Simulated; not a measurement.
# V2ZrSi2, r2SCAN: a self-consistent calculation at fixed positions

Program: an electronic-structure code (development build), plane waves with its own PAW datasets. The cell is a crystal's, with a point defect. It was generated, and needn't be a real material.

## Input

Lengths are in Å, energies in eV and positions fractional. Keys for the starting density, mixing and convergence are left out.

```yaml
crystal:
  lattice:
    - [3.616236, -0.004605, -0.081263]
    - [-0.004605, 3.596706, -0.042967]
    - [-0.158612, -0.083864, 7.080866]
  atoms:
    - { symbol: V, position: [0.998952, 0.009819, 0.987193] }
    - { symbol: V, position: [0.493864, 0.507457, 0.990906] }
    - { symbol: Zr, position: [0.941987, 0.473991, 0.367406] }
    - { symbol: Si, position: [0.530727, 0.00889, 0.270857] }
    - { symbol: Si, position: [0.003772, 0.458719, 0.736268] }
kpoints:
  mp_grid: { grid: [5, 5, 3], shift: [0.5, 0.0, 0.0] }
magnetization:
  spin_polarized: false
scf:
  occupations: { method: cold, width: 0.2126 }
  lower_state_search: "off"
hamiltonian:
  pseudopotentials: { kind: paw }
  xc: r2scan
basis:
  ecutwfc: 500
```

## Result

- Free energy: -11306.5255 eV per cell, -2261.3051 eV per atom (its zero depends on the PAW datasets)
- Energy extrapolated to zero smearing: -11306.5285 eV per cell
- Valence electrons: 46
- k-points at the start of the run: 38
- Spin: not polarised

Electrons near each atom are the smooth valence density's integral over a sphere (radii in Å: V 1.40, Zr 1.40, Si 1.40). The spheres may overlap, only waves up to 11 Å⁻¹ are summed, and the values aren't ionic charges.

| Atom | Electrons |
|---|---|
| V 1 | 12.38 |
| V 2 | 12.38 |
| Zr 3 | 10.25 |
| Si 4 | 3.84 |
| Si 5 | 3.41 |

Long-wave Fourier components of the smooth valence density, as its integral over the cell times exp(-iG·r), in electrons:

| h k l | d, Å | Re | Im |
|---|---|---|---|
| 0 0 1 | 7.074 | 16.0 | -5.99 |
| 1 0 0 | 3.614 | 6.68 | 2.60 |
| 0 1 0 | 3.596 | -6.91 | -1.89 |
| 0 0 2 | 3.537 | 14.5 | 9.62 |
| 1 0 -1 | 3.278 | -6.12 | -0.29 |
| 0 1 -1 | 3.237 | 4.60 | -1.73 |
| 0 1 1 | 3.175 | 3.50 | 2.97 |
| 1 0 1 | 3.161 | -1.77 | -3.54 |
| 1 0 -2 | 2.586 | 1.33 | -5.20 |
| 1 -1 0 | 2.553 | 8.46 | 0.46 |
| 0 1 -2 | 2.552 | -0.53 | 4.24 |
| 1 1 0 | 2.545 | 9.12 | -2.81 |
| 0 1 2 | 2.492 | 1.15 | -3.81 |
| 1 0 2 | 2.473 | -2.00 | 3.82 |

This state isn't known to be the ground state.
